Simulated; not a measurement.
# MoI2, PBE: a self-consistent calculation at fixed positions

Program: an electronic-structure code (development build), plane waves with its own PAW datasets. The cell is a known structure type with other elements put in, at an estimated volume. It was generated, and needn't be a real material.

## Input

Lengths are in Å, energies in eV and positions fractional. Keys for the starting density, mixing and convergence are left out.

```yaml
crystal:
  lattice:
    - [2.042334, 3.537424, 0.0]
    - [-2.042334, 3.537424, 0.0]
    - [0.0, 0.0, 6.824632]
  atoms:
    - { symbol: Mo, position: [0.0, 0.0, 0.0] }
    - { symbol: I, position: [0.33333, 0.33334, 0.25] }
    - { symbol: I, position: [0.66667, 0.66666, 0.75] }
kpoints:
  mp_grid: { grid: [5, 5, 3], shift: [0.0, 0.0, 0.5] }
magnetization:
  spin_polarized: false
scf:
  occupations: { method: cold, width: 0.0183 }
  lower_state_search: "off"
hamiltonian:
  pseudopotentials: { kind: paw }
  xc: pbe
basis:
  ecutwfc: 420
```

## Result

- Free energy: -19980.6233 eV per cell, -6660.2078 eV per atom (its zero depends on the PAW datasets)
- Energy extrapolated to zero smearing: -19980.6226 eV per cell
- Valence electrons: 48
- k-points at the start of the run: 12
- Spin: not polarised

Electrons near each atom are the smooth valence density's integral over a sphere (radii in Å: Mo 1.40, I 1.40). The spheres may overlap, only waves up to 11 Å⁻¹ are summed, and the values aren't ionic charges.

| Atom | Electrons |
|---|---|
| Mo 1 | 12.32 |
| I 2 | 15.08 |
| I 3 | 15.08 |

Long-wave Fourier components of the smooth valence density, as its integral over the cell times exp(-iG·r), in electrons:

| h k l | d, Å | Re | Im |
|---|---|---|---|
| 0 0 1 | 6.825 | 12.3 | 0.00 |
| 0 1 0 | 3.537 | -2.50 | 0.00 |
| 1 0 0 | 3.537 | -2.50 | 0.00 |
| 1 1 0 | 3.537 | -2.50 | 0.00 |
| 0 0 2 | 3.412 | -13.7 | 0.00 |
| 0 1 1 | 3.141 | -10.1 | 0.00 |
| 0 1 -1 | 3.141 | 26.1 | 0.00 |
| 1 0 1 | 3.141 | -10.1 | 0.00 |
| 1 0 -1 | 3.141 | 26.1 | 0.00 |
| 1 1 1 | 3.141 | 26.1 | 0.00 |
| 1 1 -1 | 3.141 | -10.1 | 0.00 |
| 0 1 2 | 2.456 | 14.4 | 0.00 |
| 0 1 -2 | 2.456 | 14.3 | 0.00 |
| 1 0 2 | 2.456 | 14.4 | 0.00 |

This state isn't known to be the ground state.
